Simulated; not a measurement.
# Zn4Tb2, PBE: a self-consistent calculation at fixed positions

Program: an electronic-structure code (development build), plane waves with its own PAW datasets. The cell matches entry 1527285 of the Crystallography Open Database, at 1.003 times its volume per atom.

## Input

Lengths are in Å, energies in eV and positions fractional. Keys for the starting density, mixing and convergence are left out.

```yaml
crystal:
  lattice:
    - [-2.24247219, 3.56413456, 3.79133438]
    - [2.24247219, -3.56413456, 3.79133438]
    - [2.24247219, 3.56413456, -3.79133438]
  atoms:
    - { symbol: Zn, position: [0.197, 0.154, 0.043] }
    - { symbol: Zn, position: [0.611, 0.154, 0.457] }
    - { symbol: Zn, position: [0.803, 0.846, 0.957] }
    - { symbol: Zn, position: [0.389, 0.846, 0.543] }
    - { symbol: Tb, position: [0.791, 0.541, 0.25] }
    - { symbol: Tb, position: [0.209, 0.459, 0.75] }
kpoints:
  mp_grid: { grid: [4, 5, 5], shift: [0.5, 0.0, 0.5] }
magnetization:
  spin_polarized: true
scf:
  occupations: { method: fermi_dirac }
hamiltonian:
  pseudopotentials: { kind: paw }
  xc: pbe
basis:
  ecutwfc: 420
```

## Result

- Free energy: -33165.8450 eV per cell, -5527.6408 eV per atom (its zero depends on the PAW datasets)
- Energy extrapolated to zero smearing: -33165.6026 eV per cell
- Valence electrons: 86
- k-points at the start of the run: 50
- Spin: collinear
- Total spin moment of the cell: about 12.2 μB

Electrons near each atom are the smooth valence density's integral over a sphere (radii in Å: Zn 1.40, Tb 1.40). The spheres may overlap, only waves up to 11 Å⁻¹ are summed, and the values aren't ionic charges. The spin moments are the program's own, from other spheres that don't overlap.

| Atom | Electrons | Spin moment, μB |
|---|---|---|
| Zn 1 | 11.37 | 0.00 |
| Zn 2 | 11.37 | 0.00 |
| Zn 3 | 11.37 | 0.00 |
| Zn 4 | 11.37 | 0.00 |
| Tb 5 | 16.76 | 5.88 |
| Tb 6 | 16.76 | 5.88 |

Long-wave Fourier components of the smooth valence density, as its integral over the cell times exp(-iG·r), in electrons:

| h k l | d, Å | Re | Im |
|---|---|---|---|
| 0 1 -1 | 5.194 | 1.33 | 0.00 |
| 1 0 0 | 5.194 | -1.32 | 0.00 |
| 0 1 0 | 3.860 | -4.63 | 0.00 |
| 1 0 -1 | 3.860 | -4.63 | 0.00 |
| 1 1 -1 | 3.791 | 9.98 | 0.00 |
| 1 -1 1 | 3.564 | 5.78 | 0.00 |
| 0 2 -1 | 2.683 | 18.2 | 0.00 |
| 1 1 0 | 2.683 | -18.2 | 0.00 |
| 1 1 -2 | 2.683 | 18.2 | 0.00 |
| 2 0 -1 | 2.683 | -18.2 | 0.00 |
| 0 1 -2 | 2.619 | 34.9 | 0.00 |
| 1 0 1 | 2.619 | 34.9 | 0.00 |
| 1 -2 1 | 2.619 | 34.9 | 0.00 |
| 2 -1 0 | 2.619 | 34.9 | 0.00 |

This state isn't known to be the ground state. An open f shell has many self-consistent states, and a run often ends in a higher one.
